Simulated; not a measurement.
# Cd4Zn4Br4S4, a composed functional: a self-consistent calculation at fixed positions

Program: an electronic-structure code (development build), plane waves with its own PAW datasets. The cell is a known structure type with other elements put in, at an estimated volume. It was generated, and needn't be a real material.

## Input

Lengths are in Å, energies in eV and positions fractional. Keys for the starting density, mixing and convergence are left out.

```yaml
crystal:
  lattice:
    - [8.778738, 0.0, 0.0]
    - [4.389369, -8.953473, 0.0]
    - [0.0, 0.0, -4.494821]
  atoms:
    - { symbol: Cd, position: [0.7382, 0.0, 0.5] }
    - { symbol: Cd, position: [0.2618, 0.0, 0.5] }
    - { symbol: Cd, position: [0.8529, 0.2942, 0.5] }
    - { symbol: Cd, position: [0.1471, 0.7058, 0.5] }
    - { symbol: Zn, position: [0.5736, 0.2794, 0.0] }
    - { symbol: Zn, position: [0.4264, 0.7206, 0.0] }
    - { symbol: Zn, position: [0.853, 0.7206, 0.0] }
    - { symbol: Zn, position: [0.147, 0.2794, 0.0] }
    - { symbol: Br, position: [0.7525, 0.495, 0.0] }
    - { symbol: Br, position: [0.2475, 0.505, 0.0] }
    - { symbol: Br, position: [0.5, 0.0, 0.0] }
    - { symbol: Br, position: [0.0, 0.0, 0.0] }
    - { symbol: S, position: [0.6078, 0.2586, 0.5] }
    - { symbol: S, position: [0.3922, 0.7414, 0.5] }
    - { symbol: S, position: [0.8664, 0.7414, 0.5] }
    - { symbol: S, position: [0.1336, 0.2586, 0.5] }
kpoints:
  mp_grid: { grid: [3, 2, 4], shift: [0.0, 0.5, 0.0] }
magnetization:
  spin_polarized: false
scf:
  occupations: { method: fermi_dirac }
  lower_state_search: "off"
hamiltonian:
  pseudopotentials: { kind: paw }
  xc: { exchange: { b88: 0.64, pbe: 0.36 }, correlation: lyp }
basis:
  ecutwfc: 420
```

## Result

- Free energy: -61140.0483 eV per cell, -3821.2530 eV per atom (its zero depends on the PAW datasets)
- Energy extrapolated to zero smearing: -61139.9489 eV per cell
- Valence electrons: 180
- k-points at the start of the run: 9
- Spin: not polarised

Electrons near each atom are the smooth valence density's integral over a sphere (radii in Å: Cd 1.40, Zn 1.40, Br 1.40, S 1.32). The spheres may overlap, only waves up to 11 Å⁻¹ are summed, and the values aren't ionic charges.

| Atom | Electrons |
|---|---|
| Cd 1 | 18.87 |
| Cd 2 | 18.87 |
| Cd 3 | 18.88 |
| Cd 4 | 18.88 |
| Zn 5 | 11.36 |
| Zn 6 | 11.36 |
| Zn 7 | 11.36 |
| Zn 8 | 11.36 |
| Br 9 | 6.12 |
| Br 10 | 6.12 |
| Br 11 | 6.11 |
| Br 12 | 6.06 |
| S 13 | 5.62 |
| S 14 | 5.62 |
| S 15 | 5.62 |
| S 16 | 5.62 |

Long-wave Fourier components of the smooth valence density, as its integral over the cell times exp(-iG·r), in electrons:

| h k l | d, Å | Re | Im |
|---|---|---|---|
| 0 1 0 | 8.954 | 17.9 | 0.00 |
| 1 0 0 | 7.883 | 12.1 | 0.00 |
| 1 1 0 | 7.883 | 12.1 | 0.00 |
| 1 2 0 | 4.936 | -25.2 | 0.00 |
| 1 -1 0 | 4.936 | -25.2 | 0.00 |
| 0 0 1 | 4.495 | -23.3 | 0.00 |
| 0 2 0 | 4.477 | -30.1 | 0.00 |
| 2 1 0 | 4.389 | -32.8 | 0.00 |
| 0 1 1 | 4.017 | -28.9 | 0.00 |
| 0 1 -1 | 4.017 | -28.9 | 0.00 |
| 2 0 0 | 3.941 | -32.2 | 0.00 |
| 2 2 0 | 3.941 | -32.2 | 0.00 |
| 1 0 1 | 3.905 | -20.9 | 0.00 |
| 1 0 -1 | 3.905 | -20.9 | 0.00 |

This state isn't known to be the ground state.
